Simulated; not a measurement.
# Ag2ErIn, PBE: a self-consistent calculation at fixed positions

Program: an electronic-structure code (development build), plane waves with its own PAW datasets. The cell matches entry 1509792 of the Crystallography Open Database, at 0.971 times its volume per atom.

## Input

Lengths are in Å, energies in eV and positions fractional. Keys for the starting density, mixing and convergence are left out.

```yaml
crystal:
  lattice:
    - [0.0, 3.407454, 3.407454]
    - [3.407454, 0.0, 3.407454]
    - [3.407454, 3.407454, 0.0]
  atoms:
    - { symbol: Ag, position: [0.25, 0.25, 0.25] }
    - { symbol: Ag, position: [0.75, 0.75, 0.75] }
    - { symbol: Er, position: [0.0, 0.0, 0.0] }
    - { symbol: In, position: [0.5, 0.5, 0.5] }
kpoints:
  mp_grid: { grid: [5, 5, 5], shift: [0.0, 0.0, 0.0] }
magnetization:
  spin_polarized: false
scf:
  occupations: { method: fermi_dirac }
  lower_state_search: "off"
hamiltonian:
  pseudopotentials: { kind: paw }
  xc: pbe
basis:
  ecutwfc: 420
```

## Result

- Free energy: -32866.1476 eV per cell, -8216.5369 eV per atom (its zero depends on the PAW datasets)
- Energy extrapolated to zero smearing: -32865.8403 eV per cell
- Valence electrons: 73
- k-points at the start of the run: 10
- Spin: not polarised

Electrons near each atom are the smooth valence density's integral over a sphere (radii in Å: Ag 1.40, Er 1.40, In 1.40). The spheres may overlap, only waves up to 11 Å⁻¹ are summed, and the values aren't ionic charges.

| Atom | Electrons |
|---|---|
| Ag 1 | 18.17 |
| Ag 2 | 18.17 |
| Er 3 | 20.10 |
| In 4 | 11.55 |

Long-wave Fourier components of the smooth valence density, as its integral over the cell times exp(-iG·r), in electrons:

| h k l | d, Å | Re | Im |
|---|---|---|---|
| 0 0 1 | 3.935 | 7.60 | 0.00 |
| 0 1 0 | 3.935 | 7.60 | 0.00 |
| 1 0 0 | 3.935 | 7.60 | 0.00 |
| 1 1 1 | 3.935 | 7.60 | 0.00 |
| 0 1 1 | 3.408 | -3.39 | 0.00 |
| 1 0 1 | 3.408 | -3.39 | 0.00 |
| 1 1 0 | 3.408 | -3.39 | 0.00 |
| 1 -1 0 | 2.409 | 39.1 | 0.00 |
| 0 1 -1 | 2.409 | 39.1 | 0.00 |
| 1 0 -1 | 2.409 | 39.1 | 0.00 |
| 1 1 2 | 2.409 | 39.1 | 0.00 |
| 1 2 1 | 2.409 | 39.1 | 0.00 |
| 2 1 1 | 2.409 | 39.1 | 0.00 |
| 0 1 2 | 2.055 | 5.70 | 0.00 |

This state isn't known to be the ground state.
